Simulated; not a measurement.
# As2Zr2Be2, LDA: a self-consistent calculation at fixed positions

Program: an electronic-structure code (development build), plane waves with its own PAW datasets. The cell is a known structure type with other elements put in, at an estimated volume, with no exact symmetry. It was generated, and needn't be a real material.

## Input

Lengths are in Å, energies in eV and positions fractional. Keys for the starting density, mixing and convergence are left out.

```yaml
crystal:
  lattice:
    - [4.01735587, -0.02526088, 0.03704782]
    - [-0.02526088, 3.96414656, -0.02477672]
    - [0.06145613, -0.04110127, 6.72229339]
  atoms:
    - { symbol: As, position: [0.005819, 0.505706, 0.775542] }
    - { symbol: As, position: [0.491796, 0.992402, 0.231826] }
    - { symbol: Zr, position: [0.982487, 0.498131, 0.366239] }
    - { symbol: Zr, position: [0.504732, 0.970885, 0.631071] }
    - { symbol: Be, position: [0.040258, 0.005377, 0.006136] }
    - { symbol: Be, position: [0.465632, 0.546445, 0.020345] }
kpoints:
  mp_grid: { grid: [5, 5, 3], shift: [0.0, 0.0, 0.0] }
magnetization:
  spin_polarized: false
scf:
  occupations: { method: tetrahedron }
  lower_state_search: "off"
hamiltonian:
  pseudopotentials: { kind: paw }
  xc: lda
basis:
  ecutwfc: 420
```

## Result

- Free energy: -17880.1050 eV per cell, -2980.0175 eV per atom (its zero depends on the PAW datasets)
- Valence electrons: 58
- k-points at the start of the run: 38
- Spin: not polarised

Electrons near each atom are the smooth valence density's integral over a sphere (radii in Å: As 1.40, Zr 1.40, Be 1.31). The spheres may overlap, only waves up to 11 Å⁻¹ are summed, and the values aren't ionic charges.

| Atom | Electrons |
|---|---|
| As 1 | 14.18 |
| As 2 | 14.29 |
| Zr 3 | 10.00 |
| Zr 4 | 10.00 |
| Be 5 | 1.67 |
| Be 6 | 1.73 |

Long-wave Fourier components of the smooth valence density, as its integral over the cell times exp(-iG·r), in electrons:

| h k l | d, Å | Re | Im |
|---|---|---|---|
| 0 0 1 | 6.721 | -6.96 | -0.47 |
| 1 0 0 | 4.017 | -0.04 | -0.41 |
| 0 1 0 | 3.964 | -0.11 | 2.60 |
| 1 0 1 | 3.476 | 0.84 | 10.5 |
| 0 1 -1 | 3.433 | 0.35 | 11.1 |
| 1 0 -1 | 3.421 | 0.39 | -12.8 |
| 0 1 1 | 3.396 | -1.29 | -12.0 |
| 0 0 2 | 3.361 | -20.4 | 0.69 |
| 1 -1 0 | 2.839 | -29.5 | 0.75 |
| 1 1 0 | 2.804 | -29.1 | -1.96 |
| 1 -1 1 | 2.636 | 3.51 | -0.15 |
| 1 0 2 | 2.601 | -0.37 | 15.2 |
| 1 -1 -1 | 2.595 | 5.63 | -0.42 |
| 1 1 1 | 2.591 | 3.15 | 0.83 |

This state isn't known to be the ground state.
